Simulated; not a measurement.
# Gd6Ge10, PBE: a self-consistent calculation at fixed positions

Program: an electronic-structure code (development build), plane waves with its own PAW datasets. The cell is strained, with displaced atoms. It was generated, and needn't be a real material.

## Input

Lengths are in Å, energies in eV and positions fractional. Keys for the starting density, mixing and convergence are left out.

```yaml
crystal:
  lattice:
    - [-5.564756, 0.092972, -0.309731]
    - [3.151443, 0.179973, 7.106561]
    - [2.642906, 8.419617, 0.439972]
  atoms:
    - { symbol: Gd, position: [0.018783, 0.015793, 0.003404] }
    - { symbol: Gd, position: [0.232662, 0.489388, 0.505117] }
    - { symbol: Gd, position: [0.591644, 0.500533, 0.15136] }
    - { symbol: Gd, position: [0.951158, 0.541024, 0.836683] }
    - { symbol: Gd, position: [0.399168, 0.017125, 0.671006] }
    - { symbol: Gd, position: [0.675719, 0.010416, 0.335533] }
    - { symbol: Ge, position: [0.463541, 0.892113, 0.995647] }
    - { symbol: Ge, position: [0.688614, 0.383857, 0.50866] }
    - { symbol: Ge, position: [0.913109, 0.289339, 0.1299] }
    - { symbol: Ge, position: [0.378834, 0.321853, 0.861968] }
    - { symbol: Ge, position: [0.736108, 0.806745, 0.624053] }
    - { symbol: Ge, position: [0.987726, 0.787391, 0.35705] }
    - { symbol: Ge, position: [0.186536, 0.644317, 0.176141] }
    - { symbol: Ge, position: [0.474919, 0.671547, 0.836831] }
    - { symbol: Ge, position: [0.919019, 0.188796, 0.667346] }
    - { symbol: Ge, position: [0.301805, 0.224475, 0.326997] }
kpoints:
  mp_grid: { grid: [4, 3, 2], shift: [0.0, 0.5, 0.5] }
magnetization:
  spin_polarized: false
scf:
  occupations: { method: fermi_dirac }
  lower_state_search: "off"
hamiltonian:
  pseudopotentials: { kind: paw }
  xc: pbe
basis:
  ecutwfc: 420
```

## Result

- Free energy: -98908.2550 eV per cell, -6181.7659 eV per atom (its zero depends on the PAW datasets)
- Energy extrapolated to zero smearing: -98905.8946 eV per cell
- Valence electrons: 248
- k-points at the start of the run: 12
- Spin: not polarised

Electrons near each atom are the smooth valence density's integral over a sphere (radii in Å: Gd 1.40, Ge 1.40). The spheres may overlap, only waves up to 11 Å⁻¹ are summed, and the values aren't ionic charges.

| Atom | Electrons |
|---|---|
| Gd 1 | 15.97 |
| Gd 2 | 16.06 |
| Gd 3 | 16.08 |
| Gd 4 | 15.99 |
| Gd 5 | 16.02 |
| Gd 6 | 16.02 |
| Ge 7 | 13.19 |
| Ge 8 | 13.31 |
| Ge 9 | 13.14 |
| Ge 10 | 13.16 |
| Ge 11 | 13.09 |
| Ge 12 | 12.85 |
| Ge 13 | 13.14 |
| Ge 14 | 13.36 |
| Ge 15 | 13.32 |
| Ge 16 | 13.30 |

Long-wave Fourier components of the smooth valence density, as its integral over the cell times exp(-iG·r), in electrons:

| h k l | d, Å | Re | Im |
|---|---|---|---|
| 0 0 1 | 8.448 | 1.90 | 0.93 |
| 0 1 0 | 6.908 | -7.68 | -4.45 |
| 0 1 1 | 5.538 | -5.26 | 11.0 |
| 0 1 -1 | 5.176 | 0.51 | 6.77 |
| 1 -1 0 | 5.114 | -0.36 | 14.1 |
| 1 -1 -1 | 5.083 | 7.83 | 3.70 |
| 1 0 0 | 4.833 | -4.83 | 1.34 |
| 1 0 -1 | 4.681 | 0.77 | -0.75 |
| 0 0 2 | 4.224 | -4.06 | -2.13 |
| 1 -1 1 | 3.898 | -5.24 | 2.01 |
| 1 -1 -2 | 3.858 | -9.05 | -8.99 |
| 1 0 1 | 3.834 | 0.79 | -19.9 |
| 0 1 2 | 3.720 | -5.83 | -2.49 |
| 1 -2 -1 | 3.684 | -8.32 | 14.5 |

This state isn't known to be the ground state.
